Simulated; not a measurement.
# O6EuZr2, PBE: a self-consistent calculation at fixed positions

Program: an electronic-structure code (development build), plane waves with its own PAW datasets. The cell is a known structure type with other elements put in, then strained and with its atoms displaced. It was generated, and needn't be a real material.

## Input

Lengths are in Å, energies in eV and positions fractional. Keys for the starting density, mixing and convergence are left out.

```yaml
crystal:
  lattice:
    - [3.905677, -0.085432, -0.090225]
    - [-0.085432, 4.049637, 0.059614]
    - [-0.181424, 0.119871, 8.028942]
  atoms:
    - { symbol: O, position: [0.989621, 0.515098, 0.221899] }
    - { symbol: O, position: [0.006842, 0.499834, 0.782197] }
    - { symbol: O, position: [0.527541, 0.507383, 0.501987] }
    - { symbol: O, position: [0.485464, 0.505492, 0.996709] }
    - { symbol: Eu, position: [0.982872, 0.008757, 0.001408] }
    - { symbol: O, position: [0.501933, 0.975776, 0.225951] }
    - { symbol: O, position: [0.499737, 0.977995, 0.763336] }
    - { symbol: Zr, position: [0.491254, 0.513839, 0.264012] }
    - { symbol: Zr, position: [0.504376, 0.515661, 0.751573] }
kpoints:
  mp_grid: { grid: [5, 5, 3], shift: [0.0, 0.0, 0.5] }
magnetization:
  spin_polarized: true
scf:
  occupations: { method: fermi_dirac }
hamiltonian:
  pseudopotentials: { kind: paw }
  xc: pbe
basis:
  ecutwfc: 420
```

## Result

- Free energy: -20548.1876 eV per cell, -2283.1320 eV per atom (its zero depends on the PAW datasets)
- Energy extrapolated to zero smearing: -20548.0635 eV per cell
- Valence electrons: 77
- k-points at the start of the run: 38
- Spin: collinear
- Total spin moment of the cell: about 5.1 μB

Electrons near each atom are the smooth valence density's integral over a sphere (radii in Å: O 0.95, Eu 1.40, Zr 1.40). The spheres may overlap, only waves up to 11 Å⁻¹ are summed, and the values aren't ionic charges. The spin moments are the program's own, from other spheres that don't overlap.

| Atom | Electrons | Spin moment, μB |
|---|---|---|
| O 1 | 5.77 | -0.17 |
| O 2 | 5.78 | -0.20 |
| O 3 | 5.73 | -0.22 |
| O 4 | 5.73 | -0.24 |
| Eu 5 | 14.57 | 6.23 |
| O 6 | 5.76 | -0.15 |
| O 7 | 5.76 | -0.16 |
| Zr 8 | 11.09 | 0.00 |
| Zr 9 | 11.17 | 0.01 |

Long-wave Fourier components of the smooth valence density, as its integral over the cell times exp(-iG·r), in electrons:

| h k l | d, Å | Re | Im |
|---|---|---|---|
| 0 0 1 | 8.020 | 17.9 | 0.12 |
| 0 1 0 | 4.046 | -14.0 | 3.23 |
| 0 0 2 | 4.010 | -12.7 | 0.93 |
| 1 0 0 | 3.900 | -13.7 | 1.67 |
| 0 1 1 | 3.654 | 11.4 | -0.68 |
| 0 1 -1 | 3.572 | 10.3 | -0.23 |
| 1 0 -1 | 3.571 | 12.1 | 0.27 |
| 1 0 1 | 3.447 | 11.8 | -0.44 |
| 0 1 2 | 2.889 | 11.5 | -5.00 |
| 1 -1 0 | 2.869 | 11.5 | 3.53 |
| 1 0 -2 | 2.861 | 11.7 | 1.91 |
| 0 1 -2 | 2.809 | 10.8 | -0.69 |
| 1 1 0 | 2.751 | 10.9 | -1.96 |
| 1 -1 -1 | 2.748 | 6.12 | 2.47 |

This state isn't known to be the ground state.
